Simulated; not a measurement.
# Pt6Er6In6, a composed functional: a self-consistent calculation at fixed positions

Program: an electronic-structure code (development build), plane waves with its own PAW datasets. The cell is strained, with displaced atoms. It was generated, and needn't be a real material.

## Input

Lengths are in Å, energies in eV and positions fractional. Keys for the starting density, mixing and convergence are left out.

```yaml
crystal:
  lattice:
    - [8.029269, -0.093476, -0.100976]
    - [-4.146148, 6.648249, 3.784274]
    - [-0.101123, 0.095466, 7.30246]
  atoms:
    - { symbol: Pt, position: [0.336563, 0.652453, 0.146314] }
    - { symbol: Pt, position: [0.348487, 0.699898, 0.665385] }
    - { symbol: Pt, position: [0.660313, 0.325003, 0.356245] }
    - { symbol: Pt, position: [0.649577, 0.331442, 0.835946] }
    - { symbol: Er, position: [0.579383, 0.985795, 0.24279] }
    - { symbol: Er, position: [0.55412, 0.9679, 0.788808] }
    - { symbol: Er, position: [0.417894, 0.381298, 0.01333] }
    - { symbol: Er, position: [0.462286, 0.427995, 0.546007] }
    - { symbol: Er, position: [0.013807, 0.596717, 0.451788] }
    - { symbol: Er, position: [0.000506, 0.539954, 0.999058] }
    - { symbol: Pt, position: [0.996196, 0.978407, 0.259266] }
    - { symbol: Pt, position: [0.9772, 0.969797, 0.799617] }
    - { symbol: In, position: [0.260418, 0.040136, 0.966809] }
    - { symbol: In, position: [0.2202, 0.95295, 0.505552] }
    - { symbol: In, position: [0.710961, 0.724891, 0.159767] }
    - { symbol: In, position: [0.747576, 0.733361, 0.671759] }
    - { symbol: In, position: [0.992313, 0.229347, 0.342335] }
    - { symbol: In, position: [0.039205, 0.275829, 0.898134] }
kpoints:
  mp_grid: { grid: [3, 3, 3], shift: [0.5, 0.5, 0.0] }
magnetization:
  spin_polarized: false
scf:
  occupations: { method: fermi_dirac }
  lower_state_search: "off"
hamiltonian:
  pseudopotentials: { kind: paw }
  xc:
    exchange: { pbe: { weight: 1.0, kappa: 0.863, mu: 0.1396 } }
    correlation: pbe
basis:
  ecutwfc: 420
```

## Result

- Free energy: -179461.0487 eV per cell, -9970.0583 eV per atom (its zero depends on the PAW datasets)
- Energy extrapolated to zero smearing: -179459.3702 eV per cell
- Valence electrons: 318
- k-points at the start of the run: 14
- Spin: not polarised

Electrons near each atom are the smooth valence density's integral over a sphere (radii in Å: Pt 1.40, Er 1.40, In 1.40). The spheres may overlap, only waves up to 11 Å⁻¹ are summed, and the values aren't ionic charges.

| Atom | Electrons |
|---|---|
| Pt 1 | 17.08 |
| Pt 2 | 17.07 |
| Pt 3 | 16.94 |
| Pt 4 | 17.16 |
| Er 5 | 20.05 |
| Er 6 | 20.21 |
| Er 7 | 20.23 |
| Er 8 | 20.21 |
| Er 9 | 20.01 |
| Er 10 | 20.16 |
| Pt 11 | 17.27 |
| Pt 12 | 17.10 |
| In 13 | 11.80 |
| In 14 | 11.65 |
| In 15 | 11.75 |
| In 16 | 11.70 |
| In 17 | 11.64 |
| In 18 | 11.67 |

Long-wave Fourier components of the smooth valence density, as its integral over the cell times exp(-iG·r), in electrons:

| h k l | d, Å | Re | Im |
|---|---|---|---|
| 1 -1 0 | 6.916 | -4.60 | -5.52 |
| 1 0 0 | 6.773 | -16.0 | -0.05 |
| 0 1 0 | 6.551 | -7.82 | 5.70 |
| 0 1 1 | 6.446 | 0.16 | -13.4 |
| 0 0 1 | 6.309 | 14.5 | -0.37 |
| 1 -1 -1 | 5.471 | -3.27 | 7.73 |
| 1 0 1 | 5.331 | 4.43 | -20.4 |
| 1 -2 -1 | 4.273 | 18.5 | -3.57 |
| 1 1 1 | 4.141 | -19.4 | 2.31 |
| 1 -1 1 | 4.129 | 9.18 | 18.2 |
| 1 0 -1 | 4.129 | -5.00 | 7.58 |
| 2 -1 0 | 4.013 | 16.3 | -8.36 |
| 1 -2 0 | 3.874 | 31.3 | 31.1 |
| 1 1 0 | 3.799 | 16.2 | 17.6 |

This state isn't known to be the ground state.
